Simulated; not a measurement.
# Sr2TlSe6, a composed functional: a self-consistent calculation at fixed positions

Program: an electronic-structure code (development build), plane waves with its own PAW datasets. The cell is a known structure type with other elements put in, at an estimated volume. It was generated, and needn't be a real material.

## Input

Lengths are in Å, energies in eV and positions fractional. Keys for the starting density, mixing and convergence are left out.

```yaml
crystal:
  lattice:
    - [0.0, 5.618219, 0.0]
    - [4.086575, 0.0, 0.0]
    - [2.043288, 2.809109, -10.951297]
  atoms:
    - { symbol: Sr, position: [0.32106, 0.82106, 0.35788] }
    - { symbol: Sr, position: [0.67894, 0.17894, 0.64212] }
    - { symbol: Tl, position: [0.0, 0.0, 0.0] }
    - { symbol: Se, position: [0.22596, 0.22596, 0.54808] }
    - { symbol: Se, position: [0.77404, 0.77404, 0.45192] }
    - { symbol: Se, position: [0.63949, 0.39599, 0.20802] }
    - { symbol: Se, position: [0.15249, 0.39599, 0.20802] }
    - { symbol: Se, position: [0.36051, 0.60401, 0.79198] }
    - { symbol: Se, position: [0.84751, 0.60401, 0.79198] }
kpoints:
  mp_grid: { grid: [4, 5, 2], shift: [0.5, 0.5, 0.0] }
magnetization:
  spin_polarized: false
scf:
  occupations: { method: cold, width: 0.0129 }
  lower_state_search: "off"
hamiltonian:
  pseudopotentials: { kind: paw }
  xc: { exchange: { rpw86: 0.83, slater: 0.17 }, correlation: lda }
basis:
  ecutwfc: 420
```

## Result

- Free energy: -51819.5479 eV per cell, -5757.7275 eV per atom (its zero depends on the PAW datasets)
- Energy extrapolated to zero smearing: -51819.5482 eV per cell
- Valence electrons: 129
- k-points at the start of the run: 20
- Spin: not polarised

Electrons near each atom are the smooth valence density's integral over a sphere (radii in Å: Sr 1.40, Tl 1.40, Se 1.40). The spheres may overlap, only waves up to 11 Å⁻¹ are summed, and the values aren't ionic charges.

| Atom | Electrons |
|---|---|
| Sr 1 | 8.20 |
| Sr 2 | 8.20 |
| Tl 3 | 11.10 |
| Se 4 | 14.98 |
| Se 5 | 14.98 |
| Se 6 | 14.87 |
| Se 7 | 14.87 |
| Se 8 | 14.87 |
| Se 9 | 14.87 |

Long-wave Fourier components of the smooth valence density, as its integral over the cell times exp(-iG·r), in electrons:

| h k l | d, Å | Re | Im |
|---|---|---|---|
| 0 0 1 | 10.951 | -12.8 | 0.00 |
| 0 0 2 | 5.476 | -18.1 | 0.00 |
| 1 0 0 | 5.442 | 6.27 | 0.00 |
| 1 0 1 | 5.442 | 6.27 | 0.00 |
| 1 0 2 | 4.452 | 11.6 | 0.00 |
| 1 0 -1 | 4.452 | 11.6 | 0.00 |
| 0 1 0 | 4.017 | -22.2 | 0.00 |
| 0 1 1 | 4.017 | -22.2 | 0.00 |
| 0 0 3 | 3.650 | -31.0 | 0.00 |
| 0 1 2 | 3.566 | 4.81 | 0.00 |
| 0 1 -1 | 3.566 | 4.81 | 0.00 |
| 1 0 3 | 3.455 | 17.5 | 0.00 |
| 1 0 -2 | 3.455 | 17.5 | 0.00 |
| 1 1 1 | 3.305 | 22.4 | 0.00 |

This state isn't known to be the ground state.
